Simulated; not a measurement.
# Ni2SrSb2, PBEsol: a self-consistent calculation at fixed positions

Program: an electronic-structure code (development build), plane waves with its own PAW datasets. The cell is strained, with displaced atoms. It was generated, and needn't be a real material.

## Input

Lengths are in Å, energies in eV and positions fractional. Keys for the starting density, mixing and convergence are left out.

```yaml
crystal:
  lattice:
    - [0.011773, 4.460078, -0.006702]
    - [4.513717, 0.011773, 0.01165]
    - [2.248672, 2.244021, -5.416532]
  atoms:
    - { symbol: Ni, position: [0.756638, 0.258971, 0.497073] }
    - { symbol: Ni, position: [0.239198, 0.751609, 0.50364] }
    - { symbol: Sr, position: [0.008433, 0.002428, 0.979824] }
    - { symbol: Sb, position: [0.380215, 0.37886, 0.256528] }
    - { symbol: Sb, position: [0.629221, 0.639521, 0.742378] }
kpoints:
  mp_grid: { grid: [5, 4, 4], shift: [0.0, 0.0, 0.0] }
magnetization:
  spin_polarized: false
scf:
  occupations: { method: tetrahedron }
  lower_state_search: "off"
hamiltonian:
  pseudopotentials: { kind: paw }
  xc: pbesol
basis:
  ecutwfc: 420
```

## Result

- Free energy: -27920.7067 eV per cell, -5584.1413 eV per atom (its zero depends on the PAW datasets)
- Valence electrons: 76
- k-points at the start of the run: 42
- Spin: not polarised

Electrons near each atom are the smooth valence density's integral over a sphere (radii in Å: Ni 1.38, Sr 1.40, Sb 1.40). The spheres may overlap, only waves up to 11 Å⁻¹ are summed, and the values aren't ionic charges.

| Atom | Electrons |
|---|---|
| Ni 1 | 17.59 |
| Ni 2 | 17.59 |
| Sr 3 | 8.01 |
| Sb 4 | 13.27 |
| Sb 5 | 13.29 |

Long-wave Fourier components of the smooth valence density, as the integral over the cell of the density times exp(-iG·r), in electrons:

| h k l | d, Å | Re | Im |
|---|---|---|---|
| 0 0 1 | 5.419 | -26.5 | 1.02 |
| 0 1 0 | 4.174 | -9.51 | 0.81 |
| 0 1 1 | 4.159 | -9.11 | 1.55 |
| 1 0 1 | 4.129 | -9.61 | 0.84 |
| 1 0 0 | 4.120 | -7.66 | 0.15 |
| 1 1 1 | 3.181 | -4.58 | -0.65 |
| 1 -1 0 | 3.164 | -4.58 | -0.96 |
| 0 1 -1 | 2.828 | 18.2 | -1.42 |
| 0 1 2 | 2.813 | 17.1 | 0.35 |
| 1 0 2 | 2.811 | 17.4 | 0.55 |
| 1 0 -1 | 2.803 | 14.4 | -1.19 |
| 1 1 0 | 2.745 | 29.6 | -0.75 |
| 1 1 2 | 2.741 | 29.1 | 0.19 |
| 1 -1 1 | 2.739 | 28.7 | 1.47 |

This state isn't known to be the ground state. Spin polarisation was switched off, and a magnetic state may lie much lower.
